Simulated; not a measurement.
# Lu2Si2C, a composed functional: a self-consistent calculation at fixed positions

Program: an electronic-structure code (development build), plane waves with its own PAW datasets. The cell is a known structure type with other elements put in, at an estimated volume. It was generated, and needn't be a real material.

## Input

Lengths are in Å, energies in eV and positions fractional. Keys for the starting density, mixing and convergence are left out.

```yaml
crystal:
  lattice:
    - [0.0, 0.0, 3.938341]
    - [4.142099, -2.786664, 1.96917]
    - [4.142099, 2.786664, -1.96917]
  atoms:
    - { symbol: Lu, position: [0.5, 0.71113, 0.71113] }
    - { symbol: Lu, position: [0.5, 0.28887, 0.28887] }
    - { symbol: Si, position: [0.7893, 0.7107, 0.2893] }
    - { symbol: Si, position: [0.2107, 0.2893, 0.7107] }
    - { symbol: C, position: [0.0, 0.0, 0.0] }
kpoints:
  mp_grid: { grid: [6, 4, 4], shift: [0.5, 0.5, 0.5] }
magnetization:
  spin_polarized: false
scf:
  occupations: { method: fermi_dirac, width: 0.1046 }
  lower_state_search: "off"
hamiltonian:
  pseudopotentials: { kind: paw }
  xc: { exchange: { pbe: 0.11, rpbe: 0.89 }, correlation: pbesol }
basis:
  ecutwfc: 420
```

## Result

- Free energy: -31047.9935 eV per cell, -6209.5987 eV per atom (its zero depends on the PAW datasets)
- Energy extrapolated to zero smearing: -31047.9578 eV per cell
- Valence electrons: 62
- k-points at the start of the run: 30
- Spin: not polarised

Electrons near each atom are the smooth valence density's integral over a sphere (radii in Å: Lu 1.40, Si 1.40, C 1.06). The spheres may overlap, only waves up to 11 Å⁻¹ are summed, and the values aren't ionic charges.

| Atom | Electrons |
|---|---|
| Lu 1 | 22.93 |
| Lu 2 | 22.93 |
| Si 3 | 3.48 |
| Si 4 | 3.48 |
| C 5 | 3.21 |

Long-wave Fourier components of the smooth valence density, as its integral over the cell times exp(-iG·r), in electrons:

| h k l | d, Å | Re | Im |
|---|---|---|---|
| 0 0 1 | 4.624 | -8.13 | 0.00 |
| 0 1 0 | 4.624 | -8.13 | 0.00 |
| 0 1 1 | 4.142 | -28.2 | 0.00 |
| 1 0 -1 | 3.557 | 8.50 | 0.00 |
| 1 1 0 | 3.557 | 8.50 | 0.00 |
| 1 1 -1 | 3.216 | -32.5 | 0.00 |
| 1 0 0 | 3.216 | -32.5 | 0.00 |
| 0 1 -1 | 2.787 | 33.4 | 0.00 |
| 1 0 -2 | 2.540 | 29.3 | 0.00 |
| 1 1 1 | 2.540 | 29.3 | 0.00 |
| 1 2 0 | 2.540 | 29.3 | 0.00 |
| 1 -1 -1 | 2.540 | 29.3 | 0.00 |
| 0 2 1 | 2.474 | 21.6 | 0.00 |
| 0 1 2 | 2.474 | 21.6 | 0.00 |

This state isn't known to be the ground state.
